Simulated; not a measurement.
# Hg3Sr3O6, r2SCAN: a self-consistent calculation at fixed positions

Program: an electronic-structure code (development build), plane waves with its own PAW datasets. The cell is strained, with displaced atoms. It was generated, and needn't be a real material.

## Input

Lengths are in Å, energies in eV and positions fractional. Keys for the starting density, mixing and convergence are left out.

```yaml
crystal:
  lattice:
    - [3.831587, 0.046518, -0.059027]
    - [-1.875508, 3.403864, 0.024052]
    - [-0.29244, -0.031245, 18.776651]
  atoms:
    - { symbol: Hg, position: [0.405324, 0.047875, 0.669342] }
    - { symbol: Hg, position: [0.983196, 0.384625, 0.326021] }
    - { symbol: Hg, position: [0.625067, 0.641978, 0.001745] }
    - { symbol: Sr, position: [0.359504, 0.990471, 0.171287] }
    - { symbol: Sr, position: [0.969341, 0.335006, 0.834842] }
    - { symbol: Sr, position: [0.623486, 0.631075, 0.500789] }
    - { symbol: O, position: [0.621298, 0.624843, 0.096599] }
    - { symbol: O, position: [0.379355, 0.994505, 0.771791] }
    - { symbol: O, position: [0.988957, 0.353592, 0.439152] }
    - { symbol: O, position: [0.614199, 0.589458, 0.897701] }
    - { symbol: O, position: [0.027807, 0.401006, 0.237475] }
    - { symbol: O, position: [0.325647, 0.986719, 0.561816] }
kpoints:
  mp_grid: { grid: [5, 5, 1], shift: [0.0, 0.0, 0.5] }
magnetization:
  spin_polarized: false
scf:
  occupations: { method: fermi_dirac }
  lower_state_search: "off"
hamiltonian:
  pseudopotentials: { kind: paw }
  xc: r2scan
basis:
  ecutwfc: 500
```

## Result

- Free energy: -55563.8291 eV per cell, -4630.3191 eV per atom (its zero depends on the PAW datasets)
- Energy extrapolated to zero smearing: -55563.8291 eV per cell
- Valence electrons: 126
- k-points at the start of the run: 13
- Spin: not polarised

Electrons near each atom are the smooth valence density's integral over a sphere (radii in Å: Hg 1.40, Sr 1.40, O 0.95). The spheres may overlap, only waves up to 11 Å⁻¹ are summed, and the values aren't ionic charges.

| Atom | Electrons |
|---|---|
| Hg 1 | 18.82 |
| Hg 2 | 19.38 |
| Hg 3 | 19.20 |
| Sr 4 | 8.05 |
| Sr 5 | 8.14 |
| Sr 6 | 8.11 |
| O 7 | 5.81 |
| O 8 | 5.70 |
| O 9 | 5.61 |
| O 10 | 5.69 |
| O 11 | 5.99 |
| O 12 | 5.63 |

Long-wave Fourier components of the smooth valence density, as the integral over the cell of the density times exp(-iG·r), in electrons:

| h k l | d, Å | Re | Im |
|---|---|---|---|
| 0 0 1 | 18.770 | 0.77 | -0.39 |
| 0 0 2 | 9.385 | -1.49 | 0.08 |
| 0 0 3 | 6.257 | 16.9 | 2.09 |
| 0 0 4 | 4.692 | 5.50 | -2.86 |
| 0 0 5 | 3.754 | -4.65 | -4.31 |
| 0 1 0 | 3.426 | -11.6 | -2.97 |
| 1 0 0 | 3.377 | -12.6 | 2.46 |
| 0 1 -1 | 3.372 | -8.63 | -6.19 |
| 0 1 1 | 3.369 | -17.3 | 43.2 |
| 1 0 -1 | 3.341 | -21.6 | 41.2 |
| 1 -1 0 | 3.309 | -10.9 | -1.79 |
| 1 0 1 | 3.308 | -6.04 | -9.36 |
| 1 -1 -1 | 3.273 | 6.71 | 0.12 |
| 1 -1 1 | 3.245 | 44.9 | 5.03 |

This state isn't known to be the ground state.
